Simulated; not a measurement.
# Cu4S4, PBE +U: a self-consistent calculation at fixed positions

Program: an electronic-structure code (development build), plane waves with its own PAW datasets. The cell is a known structure type with other elements put in, at an estimated volume. It was generated, and needn't be a real material.

## Input

Lengths are in Å, energies in eV and positions fractional. Keys for the starting density, mixing and convergence are left out.

```yaml
crystal:
  lattice:
    - [1.73968789, 3.01322947, 0.0]
    - [5.21906169, -3.01322947, 0.0]
    - [0.0, 0.0, 5.45798067]
  atoms:
    - { symbol: Cu, position: [0.0, 0.0, 0.0] }
    - { symbol: Cu, position: [0.5, 0.5, 0.0] }
    - { symbol: Cu, position: [0.0, 0.0, 0.5] }
    - { symbol: Cu, position: [0.5, 0.5, 0.5] }
    - { symbol: S, position: [0.0, 0.33333, 0.275] }
    - { symbol: S, position: [0.5, 0.83333, 0.275] }
    - { symbol: S, position: [0.499995, 0.166665, 0.775] }
    - { symbol: S, position: [0.999995, 0.666665, 0.775] }
kpoints:
  mp_grid: { grid: [5, 3, 4], shift: [0.0, 0.5, 0.0] }
magnetization:
  spin_polarized: false
scf:
  occupations: { method: fermi_dirac }
hamiltonian:
  pseudopotentials: { kind: paw }
  xc: pbe
  hubbard:
    projectors: all-electron-ortho-atomic
    sites: [{ species: Cu, l: d, u_eff: 6.18 }]
basis:
  ecutwfc: 420
```

## Result

- Free energy: -30105.4656 eV per cell, -3763.1832 eV per atom (its zero depends on the PAW datasets)
- Energy extrapolated to zero smearing: -30105.3818 eV per cell
- Valence electrons: 100
- k-points at the start of the run: 18
- Spin: not polarised

Electrons near each atom are the smooth valence density's integral over a sphere (radii in Å: Cu 1.40, S 1.32). The spheres may overlap, only waves up to 11 Å⁻¹ are summed, and the values aren't ionic charges.

| Atom | Electrons |
|---|---|
| Cu 1 | 18.76 |
| Cu 2 | 18.76 |
| Cu 3 | 18.76 |
| Cu 4 | 18.76 |
| S 5 | 5.38 |
| S 6 | 5.38 |
| S 7 | 5.38 |
| S 8 | 5.38 |

Eigenvalues of the Hubbard occupation matrices (for one spin):

- Cu 1 3d: 0.95 0.95 0.99 0.99 0.99
- Cu 2 3d: 0.95 0.95 0.99 0.99 0.99
- Cu 3 3d: 0.95 0.95 0.99 0.99 0.99
- Cu 4 3d: 0.95 0.95 0.99 0.99 0.99

Long-wave Fourier components of the smooth valence density, as its integral over the cell times exp(-iG·r), in electrons:

| h k l | d, Å | Re | Im |
|---|---|---|---|
| 1 -1 0 | 3.013 | 53.2 | 0.00 |
| 1 1 0 | 3.013 | 53.2 | 0.00 |
| 0 2 0 | 3.013 | 53.2 | 0.00 |
| 0 0 2 | 2.729 | 47.6 | 2.73 |
| 1 -1 1 | 2.638 | 6.84 | -1.08 |
| 1 -1 -1 | 2.638 | -6.84 | -1.08 |
| 1 1 1 | 2.638 | -6.84 | 1.08 |
| 1 1 -1 | 2.638 | 6.84 | 1.08 |
| 0 2 1 | 2.638 | 6.84 | -1.08 |
| 0 2 -1 | 2.638 | -6.84 | -1.08 |
| 1 -1 2 | 2.023 | 47.6 | -0.45 |
| 1 -1 -2 | 2.023 | 47.6 | 0.45 |
| 1 1 2 | 2.023 | 47.6 | -0.45 |
| 1 1 -2 | 2.023 | 47.6 | 0.45 |

This state isn't known to be the ground state.
